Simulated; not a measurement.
# Zn2SrSb2, PBE: a self-consistent calculation at fixed positions

Program: an electronic-structure code (development build), plane waves with its own PAW datasets. The cell is strained, with displaced atoms. It was generated, and needn't be a real material.

## Input

Lengths are in Å, energies in eV and positions fractional. Keys for the starting density, mixing and convergence are left out.

```yaml
crystal:
  lattice:
    - [2.238655, 4.002639, 0.015774]
    - [-2.228927, 3.997023, 0.0279]
    - [-0.020792, 0.043236, 7.921598]
  atoms:
    - { symbol: Zn, position: [0.324397, 0.294874, 0.641429] }
    - { symbol: Zn, position: [0.637245, 0.676247, 0.371534] }
    - { symbol: Sr, position: [0.982625, 0.99145, 0.984607] }
    - { symbol: Sb, position: [0.258, 0.364929, 0.298928] }
    - { symbol: Sb, position: [0.637128, 0.733533, 0.730911] }
kpoints:
  mp_grid: { grid: [5, 5, 3], shift: [0.0, 0.5, 0.0] }
magnetization:
  spin_polarized: false
scf:
  occupations: { method: fermi_dirac }
  lower_state_search: "off"
hamiltonian:
  pseudopotentials: { kind: paw }
  xc: pbe
basis:
  ecutwfc: 420
```

## Result

- Free energy: -23152.8205 eV per cell, -4630.5641 eV per atom (its zero depends on the PAW datasets)
- Energy extrapolated to zero smearing: -23152.8188 eV per cell
- Valence electrons: 64
- k-points at the start of the run: 38
- Spin: not polarised

Electrons near each atom are the smooth valence density's integral over a sphere (radii in Å: Zn 1.40, Sr 1.40, Sb 1.40). The spheres may overlap, only waves up to 11 Å⁻¹ are summed, and the values aren't ionic charges.

| Atom | Electrons |
|---|---|
| Zn 1 | 11.31 |
| Zn 2 | 11.18 |
| Sr 3 | 8.01 |
| Sb 4 | 13.24 |
| Sb 5 | 13.33 |

Long-wave Fourier components of the smooth valence density, as its integral over the cell times exp(-iG·r), in electrons:

| h k l | d, Å | Re | Im |
|---|---|---|---|
| 0 0 1 | 7.921 | -12.1 | 1.98 |
| 1 1 0 | 4.000 | -20.1 | -1.64 |
| 0 0 2 | 3.961 | -15.9 | 5.09 |
| 1 0 0 | 3.905 | -12.1 | -3.20 |
| 0 1 0 | 3.896 | -9.16 | 2.40 |
| 1 1 1 | 3.586 | 18.2 | -0.59 |
| 1 1 -1 | 3.555 | 12.0 | 3.62 |
| 0 1 1 | 3.510 | 7.38 | 8.11 |
| 1 0 1 | 3.503 | 6.99 | -1.36 |
| 1 0 -1 | 3.501 | 18.8 | 7.45 |
| 0 1 -1 | 3.482 | 16.3 | -5.51 |
| 1 1 2 | 2.830 | 24.1 | 2.38 |
| 1 1 -2 | 2.799 | 8.04 | -0.36 |
| 0 1 2 | 2.792 | 0.80 | -5.06 |

This state isn't known to be the ground state.
